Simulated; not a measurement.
# ErBr, r2SCAN: a self-consistent calculation at fixed positions

Program: an electronic-structure code (development build), plane waves with its own PAW datasets. The cell is a known structure type with other elements put in, at an estimated volume. It was generated, and needn't be a real material.

## Input

Lengths are in Å, energies in eV and positions fractional. Keys for the starting density, mixing and convergence are left out.

```yaml
crystal:
  lattice:
    - [0.0, 3.017298, 3.017298]
    - [3.017298, 0.0, 3.017298]
    - [3.017298, 3.017298, 0.0]
  atoms:
    - { symbol: Er, position: [0.0, 0.0, 0.0] }
    - { symbol: Br, position: [0.5, 0.5, 0.5] }
kpoints:
  mp_grid: { grid: [5, 5, 5], shift: [0.0, 0.0, 0.0] }
magnetization:
  spin_polarized: false
scf:
  occupations: { method: cold, width: 0.0495 }
hamiltonian:
  pseudopotentials: { kind: paw }
  xc: r2scan
basis:
  ecutwfc: 500
```

## Result

- Free energy: -14891.9543 eV per cell, -7445.9772 eV per atom (its zero depends on the PAW datasets)
- Energy extrapolated to zero smearing: -14891.9512 eV per cell
- Valence electrons: 29
- k-points at the start of the run: 63 (the crystal's symmetry wasn't imposed)
- Spin: not polarised

Electrons near each atom are the smooth valence density's integral over a sphere (radii in Å: Er 1.40, Br 1.40). The spheres may overlap, only waves up to 11 Å⁻¹ are summed, and the values aren't ionic charges.

| Atom | Electrons |
|---|---|
| Er 1 | 20.04 |
| Br 2 | 6.19 |

Long-wave Fourier components of the smooth valence density, as its integral over the cell times exp(-iG·r), in electrons:

| h k l | d, Å | Re | Im |
|---|---|---|---|
| 0 0 1 | 3.484 | 12.3 | 0.00 |
| 0 1 0 | 3.484 | 12.3 | 0.00 |
| 1 0 0 | 3.484 | 12.3 | 0.00 |
| 1 1 1 | 3.484 | 12.3 | 0.00 |
| 0 1 1 | 3.017 | 17.5 | 0.00 |
| 1 0 1 | 3.017 | 17.5 | 0.00 |
| 1 1 0 | 3.017 | 17.5 | 0.00 |
| 1 2 1 | 2.134 | 12.2 | 0.00 |
| 2 1 1 | 2.134 | 12.2 | 0.00 |
| 0 1 -1 | 2.134 | 12.2 | 0.00 |
| 1 0 -1 | 2.134 | 12.2 | 0.00 |
| 1 1 2 | 2.134 | 12.2 | 0.00 |
| 1 -1 0 | 2.134 | 12.2 | 0.00 |
| 0 1 2 | 1.819 | 8.88 | 0.00 |

This state isn't known to be the ground state.
